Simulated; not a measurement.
# Ru4As8, a composed functional: a self-consistent calculation at fixed positions

Program: an electronic-structure code (development build), plane waves with its own PAW datasets. The cell is disordered. It was generated, and needn't be a real material.

## Input

Lengths are in Å, energies in eV and positions fractional. Keys for the starting density, mixing and convergence are left out.

```yaml
crystal:
  lattice:
    - [5.482704, -0.22616, -1.715116]
    - [-0.265211, 6.255861, -0.487589]
    - [-0.32662, 1.162788, 6.566129]
  atoms:
    - { symbol: Ru, position: [0.277126, 0.897313, 0.017343] }
    - { symbol: Ru, position: [0.868482, 0.285813, 0.229454] }
    - { symbol: Ru, position: [0.859823, 0.204647, 0.680738] }
    - { symbol: Ru, position: [0.204637, 0.525921, 0.567118] }
    - { symbol: As, position: [0.497386, 0.232075, 0.849895] }
    - { symbol: As, position: [0.717926, 0.880055, 0.936145] }
    - { symbol: As, position: [0.852692, 0.636272, 0.719848] }
    - { symbol: As, position: [0.746072, 0.713102, 0.305679] }
    - { symbol: As, position: [0.100166, 0.943591, 0.532879] }
    - { symbol: As, position: [0.486967, 0.386091, 0.359723] }
    - { symbol: As, position: [0.494695, 0.94134, 0.447415] }
    - { symbol: As, position: [0.19887, 0.409857, 0.984545] }
kpoints:
  mp_grid: { grid: [4, 3, 3], shift: [0.0, 0.0, 0.5] }
magnetization:
  spin_polarized: false
scf:
  occupations: { method: fermi_dirac }
  lower_state_search: "off"
hamiltonian:
  pseudopotentials: { kind: paw }
  xc: { exchange: r2scan, correlation: pbesol }
basis:
  ecutwfc: 500
```

## Result

- Free energy: -62545.8075 eV per cell, -5212.1506 eV per atom (its zero depends on the PAW datasets)
- Energy extrapolated to zero smearing: -62545.6290 eV per cell
- Valence electrons: 184
- k-points at the start of the run: 19
- Spin: not polarised

Electrons near each atom are the smooth valence density's integral over a sphere (radii in Å: Ru 1.40, As 1.40). The spheres may overlap, only waves up to 11 Å⁻¹ are summed, and the values aren't ionic charges.

| Atom | Electrons |
|---|---|
| Ru 1 | 14.79 |
| Ru 2 | 14.78 |
| Ru 3 | 15.03 |
| Ru 4 | 14.94 |
| As 5 | 14.13 |
| As 6 | 14.08 |
| As 7 | 14.12 |
| As 8 | 14.21 |
| As 9 | 14.10 |
| As 10 | 14.13 |
| As 11 | 14.07 |
| As 12 | 14.14 |

Long-wave Fourier components of the smooth valence density, as its integral over the cell times exp(-iG·r), in electrons:

| h k l | d, Å | Re | Im |
|---|---|---|---|
| 0 1 0 | 6.248 | 1.23 | -4.02 |
| 0 0 1 | 6.239 | -10.9 | 9.02 |
| 1 0 0 | 5.391 | -0.14 | 8.41 |
| 1 0 -1 | 5.021 | -8.36 | -16.3 |
| 0 1 1 | 4.615 | 7.15 | -1.82 |
| 0 1 -1 | 4.238 | 1.96 | -9.59 |
| 1 -1 0 | 4.130 | -4.41 | 1.40 |
| 1 -1 -1 | 4.098 | -3.82 | 11.5 |
| 1 1 0 | 4.035 | -12.8 | 9.30 |
| 1 1 -1 | 3.752 | 4.61 | 8.14 |
| 1 0 1 | 3.524 | -1.63 | 9.15 |
| 1 0 -2 | 3.222 | 2.02 | -11.0 |
| 0 2 0 | 3.124 | -3.96 | 31.7 |
| 0 0 2 | 3.119 | 12.5 | 14.4 |

This state isn't known to be the ground state.
